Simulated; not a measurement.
# Se10O2, PBE: a self-consistent calculation at fixed positions

Program: an electronic-structure code (development build), plane waves with its own PAW datasets. The cell is a known structure type with other elements put in, then strained and with its atoms displaced. It was generated, and needn't be a real material.

## Input

Lengths are in Å, energies in eV and positions fractional. Keys for the starting density, mixing and convergence are left out.

```yaml
crystal:
  lattice:
    - [3.557145, -0.008956, 0.017178]
    - [1.794902, -6.473705, 0.045894]
    - [-0.059345, 0.070687, -12.087015]
  atoms:
    - { symbol: Se, position: [0.717831, 0.736572, 0.766455] }
    - { symbol: Se, position: [0.294652, 0.354065, 0.239803] }
    - { symbol: Se, position: [0.305411, 0.57543, 0.538504] }
    - { symbol: Se, position: [0.804955, 0.42097, 0.083514] }
    - { symbol: Se, position: [0.79782, 0.440073, 0.419979] }
    - { symbol: Se, position: [0.251655, 0.606533, 0.94991] }
    - { symbol: O, position: [0.302825, 0.412133, 0.792027] }
    - { symbol: O, position: [0.649558, 0.633949, 0.261795] }
    - { symbol: Se, position: [0.894987, 0.126469, 0.861133] }
    - { symbol: Se, position: [0.049308, 0.853986, 0.359373] }
    - { symbol: Se, position: [0.088208, 0.875257, 0.147928] }
    - { symbol: Se, position: [0.896287, 0.149705, 0.646401] }
kpoints:
  mp_grid: { grid: [5, 3, 2], shift: [0.0, 0.0, 0.5] }
magnetization:
  spin_polarized: false
scf:
  occupations: { method: fermi_dirac }
  lower_state_search: "off"
hamiltonian:
  pseudopotentials: { kind: paw }
  xc: pbe
basis:
  ecutwfc: 420
```

## Result

- Free energy: -55812.3839 eV per cell, -4651.0320 eV per atom (its zero depends on the PAW datasets)
- Energy extrapolated to zero smearing: -55812.2095 eV per cell
- Valence electrons: 172
- k-points at the start of the run: 15
- Spin: not polarised

Electrons near each atom are the smooth valence density's integral over a sphere (radii in Å: Se 1.40, O 0.95). The spheres may overlap, only waves up to 11 Å⁻¹ are summed, and the values aren't ionic charges.

| Atom | Electrons |
|---|---|
| Se 1 | 14.53 |
| Se 2 | 14.79 |
| Se 3 | 14.90 |
| Se 4 | 14.82 |
| Se 5 | 14.96 |
| Se 6 | 14.69 |
| O 7 | 5.29 |
| O 8 | 5.33 |
| Se 9 | 14.55 |
| Se 10 | 14.63 |
| Se 11 | 14.65 |
| Se 12 | 14.58 |

Long-wave Fourier components of the smooth valence density, as its integral over the cell times exp(-iG·r), in electrons:

| h k l | d, Å | Re | Im |
|---|---|---|---|
| 0 0 1 | 12.086 | 3.25 | -7.14 |
| 0 1 0 | 6.469 | -31.1 | 7.19 |
| 0 0 2 | 6.043 | -12.8 | 6.65 |
| 0 1 -1 | 5.731 | -2.50 | -12.3 |
| 0 1 1 | 5.676 | 7.69 | 11.8 |
| 0 1 -2 | 4.442 | -13.5 | 4.40 |
| 0 1 2 | 4.391 | -31.1 | -0.38 |
| 0 0 3 | 4.029 | -11.5 | -4.21 |
| 0 1 -3 | 3.438 | -6.00 | -0.89 |
| 1 1 0 | 3.434 | 41.9 | 4.33 |
| 1 0 0 | 3.425 | 32.7 | 3.51 |
| 0 1 3 | 3.402 | 15.4 | 1.13 |
| 1 1 -1 | 3.314 | 0.23 | 1.17 |
| 1 0 -1 | 3.301 | 18.4 | 1.80 |

This state isn't known to be the ground state.
